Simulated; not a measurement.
# S4GaInCd, PBE: a self-consistent calculation at fixed positions

Program: an electronic-structure code (development build), plane waves with its own PAW datasets. The cell is strained, with displaced atoms. It was generated, and needn't be a real material.

## Input

Lengths are in Å, energies in eV and positions fractional. Keys for the starting density, mixing and convergence are left out.

```yaml
crystal:
  lattice:
    - [3.871928, -0.013722, 0.003035]
    - [-1.947848, 3.33383, -0.005561]
    - [0.009866, -0.015175, 12.46468]
  atoms:
    - { symbol: S, position: [0.981696, 0.021669, 0.344831] }
    - { symbol: S, position: [0.33585, 0.67517, 0.105328] }
    - { symbol: Ga, position: [0.364998, 0.705922, 0.283623] }
    - { symbol: In, position: [0.333818, 0.695909, 0.805155] }
    - { symbol: Cd, position: [0.983609, 0.001211, 0.533749] }
    - { symbol: S, position: [0.695748, 0.366896, 0.917941] }
    - { symbol: S, position: [0.299084, 0.624912, 0.617401] }
kpoints:
  mp_grid: { grid: [5, 5, 2], shift: [0.5, 0.5, 0.0] }
magnetization:
  spin_polarized: false
scf:
  occupations: { method: fermi_dirac, width: 0.0185 }
  lower_state_search: "off"
hamiltonian:
  pseudopotentials: { kind: paw }
  xc: pbe
basis:
  ecutwfc: 420
```

## Result

- Free energy: -21244.6086 eV per cell, -3034.9441 eV per atom (its zero depends on the PAW datasets)
- Energy extrapolated to zero smearing: -21244.6077 eV per cell
- Valence electrons: 70
- k-points at the start of the run: 26
- Spin: not polarised

Electrons near each atom are the smooth valence density's integral over a sphere (radii in Å: S 1.32, Ga 1.40, In 1.40, Cd 1.40). The spheres may overlap, only waves up to 11 Å⁻¹ are summed, and the values aren't ionic charges.

| Atom | Electrons |
|---|---|
| S 1 | 5.53 |
| S 2 | 5.11 |
| Ga 3 | 12.30 |
| In 4 | 11.49 |
| Cd 5 | 19.01 |
| S 6 | 5.12 |
| S 7 | 5.57 |

Long-wave Fourier components of the smooth valence density, as its integral over the cell times exp(-iG·r), in electrons:

| h k l | d, Å | Re | Im |
|---|---|---|---|
| 0 0 1 | 12.465 | -15.2 | 1.83 |
| 0 0 2 | 6.232 | -0.38 | 3.36 |
| 0 0 3 | 4.155 | -10.3 | 15.6 |
| 1 -1 0 | 3.357 | 2.31 | 19.4 |
| 1 0 0 | 3.336 | 3.42 | -15.1 |
| 0 1 0 | 3.327 | 6.44 | 19.0 |
| 1 -1 1 | 3.244 | -14.1 | -3.86 |
| 1 -1 -1 | 3.239 | -20.7 | -3.79 |
| 1 0 1 | 3.223 | -18.2 | 2.66 |
| 1 0 -1 | 3.223 | -15.3 | -2.55 |
| 0 1 -1 | 3.216 | -19.6 | 0.62 |
| 0 1 1 | 3.212 | -14.1 | -1.48 |
| 0 0 4 | 3.116 | 7.71 | -26.2 |
| 1 -1 2 | 2.959 | 17.9 | -17.3 |

This state isn't known to be the ground state.
